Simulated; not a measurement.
# Sr2O3Co, PBE: a self-consistent calculation at fixed positions

Program: an electronic-structure code (development build), plane waves with its own PAW datasets. The cell is disordered. It was generated, and needn't be a real material.

## Input

Lengths are in Å, energies in eV and positions fractional. Keys for the starting density, mixing and convergence are left out.

```yaml
crystal:
  lattice:
    - [4.355126, 0.594376, -1.074418]
    - [-0.066098, 5.83774, 0.429592]
    - [-0.013359, -0.209602, 5.823051]
  atoms:
    - { symbol: Sr, position: [0.785469, 0.670791, 0.892647] }
    - { symbol: Sr, position: [0.466151, 0.36566, 0.345015] }
    - { symbol: O, position: [0.816984, 0.157473, 0.95959] }
    - { symbol: O, position: [0.514821, 0.86542, 0.291177] }
    - { symbol: Co, position: [0.043401, 0.952848, 0.418386] }
    - { symbol: O, position: [0.36798, 0.056672, 0.962791] }
kpoints:
  mp_grid: { grid: [4, 3, 3], shift: [0.0, 0.5, 0.0] }
magnetization:
  spin_polarized: true
scf:
  occupations: { method: fermi_dirac, width: 0.0169 }
hamiltonian:
  pseudopotentials: { kind: paw }
  xc: pbe
basis:
  ecutwfc: 420
```

## Result

- Free energy: -13909.7266 eV per cell, -2318.2878 eV per atom (its zero depends on the PAW datasets)
- Energy extrapolated to zero smearing: -13909.7258 eV per cell
- Valence electrons: 55
- k-points at the start of the run: 19
- Spin: collinear
- Total spin moment of the cell: about 1.0 μB

Electrons near each atom are the smooth valence density's integral over a sphere (radii in Å: Sr 1.40, O 0.95, Co 1.39). The spheres may overlap, only waves up to 11 Å⁻¹ are summed, and the values aren't ionic charges. The spin moments are the program's own, from other spheres that don't overlap.

| Atom | Electrons | Spin moment, μB |
|---|---|---|
| Sr 1 | 7.91 | -0.01 |
| Sr 2 | 7.93 | -0.01 |
| O 3 | 5.30 | -0.15 |
| O 4 | 5.36 | -0.20 |
| Co 5 | 15.79 | 2.06 |
| O 6 | 5.24 | -0.65 |

Long-wave Fourier components of the smooth valence density, as its integral over the cell times exp(-iG·r), in electrons:

| h k l | d, Å | Re | Im |
|---|---|---|---|
| 0 1 0 | 5.811 | 18.4 | 3.00 |
| 0 0 1 | 5.638 | -2.27 | -11.8 |
| 1 0 0 | 4.359 | 2.45 | 2.52 |
| 0 1 1 | 4.184 | -5.08 | -10.4 |
| 1 0 -1 | 3.959 | -1.09 | 5.64 |
| 0 1 -1 | 3.921 | -5.39 | 2.48 |
| 1 1 0 | 3.698 | 7.89 | -1.26 |
| 1 1 -1 | 3.366 | -17.4 | 3.64 |
| 1 -1 0 | 3.308 | 11.9 | -9.93 |
| 1 -1 -1 | 3.185 | -12.0 | 8.49 |
| 1 0 1 | 3.095 | -12.5 | 10.6 |
| 0 2 0 | 2.905 | 7.96 | 5.11 |
| 1 1 1 | 2.875 | -12.5 | -11.1 |
| 0 0 2 | 2.819 | 9.32 | 24.7 |

This state isn't known to be the ground state.
